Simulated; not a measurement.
# Ag4Mg4As4, r2SCAN: a self-consistent calculation at fixed positions

Program: an electronic-structure code (development build), plane waves with its own PAW datasets. The cell is a slab in vacuum. It was generated, and needn't be a real material.

## Input

Lengths are in Å, energies in eV and positions fractional. Keys for the starting density, mixing and convergence are left out.

```yaml
crystal:
  lattice:
    - [4.36844, 0.0, 0.0]
    - [1.907247, -3.655669, 0.0]
    - [0.0, 0.0, 29.59122093]
  atoms:
    - { symbol: Ag, position: [0.424917, 0.377673, 0.31998857] }
    - { symbol: Ag, position: [0.719028, 0.718764, 0.44000784] }
    - { symbol: Ag, position: [0.049912, 0.046328, 0.56317119] }
    - { symbol: Ag, position: [0.336656, 0.353888, 0.6766374] }
    - { symbol: Mg, position: [0.098242, 0.07344, 0.28724736] }
    - { symbol: Mg, position: [0.394102, 0.402327, 0.41111301] }
    - { symbol: Mg, position: [0.647614, 0.746838, 0.52842094] }
    - { symbol: Mg, position: [0.985992, 0.002811, 0.6491868] }
    - { symbol: As, position: [0.777786, 0.6948, 0.35293411] }
    - { symbol: As, position: [0.041979, 0.058181, 0.47164588] }
    - { symbol: As, position: [0.33123, 0.371628, 0.59249021] }
    - { symbol: As, position: [0.680242, 0.688093, 0.71275264] }
kpoints:
  mp_grid: { grid: [5, 5, 1], shift: [0.5, 0.5, 0.0] }
magnetization:
  spin_polarized: false
scf:
  occupations: { method: gaussian, width: 0.1439 }
  lower_state_search: "off"
hamiltonian:
  pseudopotentials: { kind: paw }
  xc: r2scan
efield:
  axis: 3
  dipole_correction: true
basis:
  ecutwfc: 500
```

## Result

- Free energy: -57579.4185 eV per cell, -4798.2849 eV per atom (its zero depends on the PAW datasets)
- Energy extrapolated to zero smearing: -57579.3871 eV per cell
- Valence electrons: 176
- k-points at the start of the run: 13
- Spin: not polarised

Electrons near each atom are the smooth valence density's integral over a sphere (radii in Å: Ag 1.40, Mg 1.40, As 1.40). The spheres may overlap, only waves up to 11 Å⁻¹ are summed, and the values aren't ionic charges.

| Atom | Electrons |
|---|---|
| Ag 1 | 18.28 |
| Ag 2 | 18.42 |
| Ag 3 | 18.43 |
| Ag 4 | 18.31 |
| Mg 5 | 8.86 |
| Mg 6 | 9.00 |
| Mg 7 | 8.96 |
| Mg 8 | 9.06 |
| As 9 | 14.14 |
| As 10 | 14.16 |
| As 11 | 14.28 |
| As 12 | 13.84 |

Long-wave Fourier components of the smooth valence density, as its integral over the cell times exp(-iG·r), in electrons:

| h k l | d, Å | Re | Im |
|---|---|---|---|
| 0 0 1 | 29.591 | -117 | 3.18 |
| 0 0 2 | 14.796 | 7.74 | -1.38 |
| 0 0 3 | 9.864 | 41.8 | -2.04 |
| 0 0 4 | 7.398 | -10.6 | 1.45 |
| 0 0 5 | 5.918 | -25.9 | 0.86 |
| 0 0 6 | 4.932 | 9.77 | 1.97 |
| 0 0 7 | 4.227 | 34.4 | -9.60 |
| 1 0 0 | 3.873 | -3.68 | -3.02 |
| 1 0 1 | 3.840 | 3.67 | 2.52 |
| 1 0 -1 | 3.840 | -11.5 | -2.65 |
| 1 0 2 | 3.747 | -5.45 | -3.64 |
| 1 0 -2 | 3.747 | 40.3 | 18.2 |
| 0 0 8 | 3.699 | -52.1 | 14.0 |
| 0 1 0 | 3.656 | -5.42 | -2.75 |

This state isn't known to be the ground state.
